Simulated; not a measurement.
# Ba4As3Zn2, r2SCAN: a self-consistent calculation at fixed positions

Program: an electronic-structure code (development build), plane waves with its own PAW datasets. The cell is a crystal's, with a point defect. It was generated, and needn't be a real material.

## Input

Lengths are in Å, energies in eV and positions fractional. Keys for the starting density, mixing and convergence are left out.

```yaml
crystal:
  lattice:
    - [-0.003397, 0.000811, 6.512058]
    - [6.670441, -3.425691, 3.252124]
    - [6.674575, 3.427127, -3.259081]
  atoms:
    - { symbol: Ba, position: [0.311226, 0.055496, 0.661129] }
    - { symbol: Ba, position: [0.692141, 0.946747, 0.334002] }
    - { symbol: Ba, position: [0.189698, 0.676901, 0.048523] }
    - { symbol: Ba, position: [0.797856, 0.339099, 0.937722] }
    - { symbol: As, position: [0.303621, 0.809666, 0.409217] }
    - { symbol: As, position: [0.703959, 0.190365, 0.598411] }
    - { symbol: As, position: [0.794542, 0.59771, 0.18444] }
    - { symbol: Zn, position: [0.25156, 0.50615, 0.495062] }
    - { symbol: Zn, position: [0.750028, 0.500429, 0.50306] }
kpoints:
  mp_grid: { grid: [4, 3, 3], shift: [0.5, 0.0, 0.5] }
magnetization:
  spin_polarized: false
scf:
  occupations: { method: fermi_dirac }
  lower_state_search: "off"
hamiltonian:
  pseudopotentials: { kind: paw }
  xc: r2scan
basis:
  ecutwfc: 500
```

## Result

- Free energy: -45111.0139 eV per cell, -5012.3349 eV per atom (its zero depends on the PAW datasets)
- Energy extrapolated to zero smearing: -45110.9408 eV per cell
- Valence electrons: 109
- k-points at the start of the run: 18
- Spin: not polarised

Electrons near each atom are the smooth valence density's integral over a sphere (radii in Å: Ba 1.40, As 1.40, Zn 1.40). The spheres may overlap, only waves up to 11 Å⁻¹ are summed, and the values aren't ionic charges.

| Atom | Electrons |
|---|---|
| Ba 1 | 7.37 |
| Ba 2 | 7.37 |
| Ba 3 | 7.37 |
| Ba 4 | 7.38 |
| As 5 | 14.15 |
| As 6 | 14.15 |
| As 7 | 14.11 |
| Zn 8 | 11.29 |
| Zn 9 | 11.27 |

Long-wave Fourier components of the smooth valence density, as its integral over the cell times exp(-iG·r), in electrons:

| h k l | d, Å | Re | Im |
|---|---|---|---|
| 0 1 1 | 6.673 | 25.4 | 13.1 |
| 0 0 1 | 6.097 | -32.7 | -11.5 |
| 0 1 0 | 6.096 | -16.2 | 8.51 |
| 1 0 -1 | 5.855 | 11.8 | 8.84 |
| 1 1 0 | 5.850 | 10.8 | -8.96 |
| 1 0 0 | 4.721 | -4.70 | 12.6 |
| 1 1 -1 | 4.720 | -4.07 | -12.3 |
| 1 -1 -1 | 3.855 | 13.8 | -1.16 |
| 1 0 -2 | 3.855 | -16.6 | -6.48 |
| 1 1 1 | 3.853 | -15.2 | 6.64 |
| 1 2 0 | 3.852 | 13.3 | 1.05 |
| 0 1 2 | 3.732 | -29.1 | 3.51 |
| 0 2 1 | 3.731 | -10.4 | -7.17 |
| 1 -1 -2 | 3.675 | -3.47 | 9.40 |

This state isn't known to be the ground state.
